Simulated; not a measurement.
# Nd2NGa3Al, PBE: a self-consistent calculation at fixed positions

Program: an electronic-structure code (development build), plane waves with its own PAW datasets. The cell is a known structure type with other elements put in, then strained and with its atoms displaced. It was generated, and needn't be a real material.

## Input

Lengths are in Å, energies in eV and positions fractional. Keys for the starting density, mixing and convergence are left out.

```yaml
crystal:
  lattice:
    - [0.024591, 3.952648, -0.00869]
    - [3.956691, 0.024591, 0.013541]
    - [1.967742, 2.003315, -6.665896]
  atoms:
    - { symbol: Nd, position: [0.651226, 0.641287, 0.703493] }
    - { symbol: "N", position: [0.182927, 0.184106, 0.644878] }
    - { symbol: Ga, position: [0.520059, 0.021382, 0.979703] }
    - { symbol: Ga, position: [0.028177, 0.506129, 0.978433] }
    - { symbol: Al, position: [0.983383, 0.987, 0.006956] }
    - { symbol: Ga, position: [0.851367, 0.837906, 0.329377] }
    - { symbol: Nd, position: [0.379191, 0.359894, 0.259244] }
kpoints:
  mp_grid: { grid: [5, 5, 3], shift: [0.0, 0.5, 0.5] }
magnetization:
  spin_polarized: false
scf:
  occupations: { method: fermi_dirac }
  lower_state_search: "off"
hamiltonian:
  pseudopotentials: { kind: paw }
  xc: pbe
basis:
  ecutwfc: 420
```

## Result

- Free energy: -26921.5447 eV per cell, -3845.9350 eV per atom (its zero depends on the PAW datasets)
- Energy extrapolated to zero smearing: -26921.1482 eV per cell
- Valence electrons: 75
- k-points at the start of the run: 38
- Spin: not polarised

Electrons near each atom are the smooth valence density's integral over a sphere (radii in Å: Nd 1.40, N 1.02, Ga 1.40, Al 1.40). The spheres may overlap, only waves up to 11 Å⁻¹ are summed, and the values aren't ionic charges.

| Atom | Electrons |
|---|---|
| Nd 1 | 11.87 |
| N 2 | 4.50 |
| Ga 3 | 13.13 |
| Ga 4 | 13.12 |
| Al 5 | 4.39 |
| Ga 6 | 12.62 |
| Nd 7 | 11.92 |

Long-wave Fourier components of the smooth valence density, as its integral over the cell times exp(-iG·r), in electrons:

| h k l | d, Å | Re | Im |
|---|---|---|---|
| 0 0 1 | 6.668 | 13.2 | -4.28 |
| 0 1 0 | 3.800 | -2.77 | 4.22 |
| 1 0 1 | 3.794 | -3.38 | -6.34 |
| 0 1 1 | 3.786 | -2.84 | -7.63 |
| 1 0 0 | 3.785 | -2.34 | 5.27 |
| 0 0 2 | 3.334 | -0.27 | 6.19 |
| 0 1 -1 | 2.966 | -0.84 | -0.70 |
| 1 0 2 | 2.960 | -0.67 | 1.23 |
| 1 0 -1 | 2.947 | -1.18 | -0.63 |
| 0 1 2 | 2.945 | -0.99 | 0.73 |
| 1 1 1 | 2.814 | 6.81 | 0.91 |
| 1 -1 0 | 2.779 | 6.54 | -0.64 |
| 1 1 0 | 2.594 | -22.8 | 9.71 |
| 1 1 2 | 2.591 | -24.7 | -4.93 |

This state isn't known to be the ground state.
